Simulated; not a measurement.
# Ta3N3, r2SCAN: a self-consistent calculation at fixed positions

Program: an electronic-structure code (development build), plane waves with its own PAW datasets. The cell matches entry 9008975 of the Crystallography Open Database, at 1.020 times its volume per atom.

## Input

Lengths are in Å, energies in eV and positions fractional. Keys for the starting density, mixing and convergence are left out.

```yaml
crystal:
  lattice:
    - [5.225332, 0.0, 0.0]
    - [-2.612666, 4.525272, 0.0]
    - [0.0, 0.0, 2.927233]
  atoms:
    - { symbol: Ta, position: [0.0, 0.0, 0.0] }
    - { symbol: Ta, position: [0.33333, 0.66667, 0.5] }
    - { symbol: Ta, position: [0.66666, 0.33333, 0.5] }
    - { symbol: "N", position: [0.5, 0.0, 0.0] }
    - { symbol: "N", position: [0.5, 0.5, 0.0] }
    - { symbol: "N", position: [0.0, 0.5, 0.0] }
kpoints:
  mp_grid: { grid: [4, 4, 6], shift: [0.0, 0.0, 0.0] }
magnetization:
  spin_polarized: false
scf:
  occupations: { method: fermi_dirac }
  lower_state_search: "off"
hamiltonian:
  pseudopotentials: { kind: paw }
  xc: r2scan
basis:
  ecutwfc: 500
```

## Result

- Free energy: -30992.6408 eV per cell, -5165.4401 eV per atom (its zero depends on the PAW datasets)
- Energy extrapolated to zero smearing: -30992.6197 eV per cell
- Valence electrons: 54
- k-points at the start of the run: 16
- Spin: not polarised

Electrons near each atom are the smooth valence density's integral over a sphere (radii in Å: Ta 1.40, N 1.02). The spheres may overlap, only waves up to 11 Å⁻¹ are summed, and the values aren't ionic charges.

| Atom | Electrons |
|---|---|
| Ta 1 | 10.95 |
| Ta 2 | 11.81 |
| Ta 3 | 11.81 |
| N 4 | 5.17 |
| N 5 | 5.17 |
| N 6 | 5.17 |

Long-wave Fourier components of the smooth valence density, as its integral over the cell times exp(-iG·r), in electrons:

| h k l | d, Å | Re | Im |
|---|---|---|---|
| 0 1 0 | 4.525 | -4.14 | 0.00 |
| 1 0 0 | 4.525 | -4.14 | 0.00 |
| 1 -1 0 | 4.525 | -4.14 | 0.00 |
| 0 0 1 | 2.927 | 3.43 | 0.00 |
| 1 1 0 | 2.613 | 13.5 | 0.00 |
| 1 -2 0 | 2.613 | 13.5 | 0.00 |
| 2 -1 0 | 2.613 | 13.5 | 0.00 |
| 0 1 1 | 2.458 | 6.88 | 0.00 |
| 0 1 -1 | 2.458 | 6.88 | 0.00 |
| 1 0 1 | 2.458 | 6.88 | 0.00 |
| 1 0 -1 | 2.458 | 6.88 | 0.00 |
| 1 -1 1 | 2.458 | 6.88 | 0.00 |
| 1 -1 -1 | 2.458 | 6.88 | 0.00 |
| 0 2 0 | 2.263 | 7.77 | 0.00 |

This state isn't known to be the ground state.
